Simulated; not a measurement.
# SnLi2, a composed functional: a self-consistent calculation at fixed positions

Program: an electronic-structure code (development build), plane waves with its own PAW datasets. The cell is a known structure type with other elements put in, then strained and with its atoms displaced. It was generated, and needn't be a real material.

## Input

Lengths are in Å, energies in eV and positions fractional. Keys for the starting density, mixing and convergence are left out.

```yaml
crystal:
  lattice:
    - [0.036041, 2.780618, 2.840402]
    - [2.874087, -0.072682, 2.949124]
    - [2.840274, 2.855528, -0.038869]
  atoms:
    - { symbol: Sn, position: [0.995339, 0.992328, 0.999233] }
    - { symbol: Li, position: [0.256737, 0.261089, 0.244391] }
    - { symbol: Li, position: [0.751746, 0.75374, 0.745505] }
kpoints:
  mp_grid: { grid: [4, 3, 3], shift: [0, 0, 0] }
magnetization:
  spin_polarized: false
scf:
  occupations: { method: fermi_dirac }
hamiltonian:
  pseudopotentials: { kind: paw }
  xc:
    exchange: pbe
    correlation: pbe
    exx: [{ coeff: 0.323, omega: 0.495 }, { coeff: 0.045 }]
basis:
  ecutwfc: 420
```

## Result

The hybrid ran on the mesh above. Its free energy and density were then corrected to a 6×5×5 mesh, by adding the change that a PBE run showed between the two meshes.

- Free energy: -6437.9594 eV per cell, -2145.9865 eV per atom (its zero depends on the PAW datasets)
- Valence electrons: 20
- k-points at the start of the run: 19
- Spin: not polarised

Electrons near each atom are the smooth valence density's integral over a sphere (radii in Å: Sn 1.40, Li 1.40). The spheres may overlap, only waves up to 11 Å⁻¹ are summed, and the values aren't ionic charges.

| Atom | Electrons |
|---|---|
| Sn 1 | 12.45 |
| Li 2 | 3.27 |
| Li 3 | 3.27 |

Long-wave Fourier components of the smooth valence density, as its integral over the cell times exp(-iG·r), in electrons:

| h k l | d, Å | Re | Im |
|---|---|---|---|
| 0 1 0 | 3.394 | 8.86 | 0.44 |
| 0 0 1 | 3.341 | 8.88 | 0.04 |
| 1 1 1 | 3.283 | 8.86 | 0.72 |
| 1 0 0 | 3.228 | 8.55 | 0.26 |
| 1 1 0 | 2.911 | 4.25 | 0.89 |
| 1 0 1 | 2.852 | 4.16 | 0.25 |
| 0 1 1 | 2.838 | 4.13 | 0.47 |
| 0 1 -1 | 2.091 | 8.50 | 0.00 |
| 1 2 1 | 2.057 | 8.33 | 0.44 |
| 1 1 2 | 2.014 | 8.22 | 0.43 |
| 1 -1 0 | 2.010 | 8.20 | -0.04 |
| 1 0 -1 | 2.008 | 8.19 | -0.04 |
| 2 1 1 | 1.987 | 8.07 | 0.38 |
| 1 2 0 | 1.785 | 4.52 | 0.54 |

This state isn't known to be the ground state.
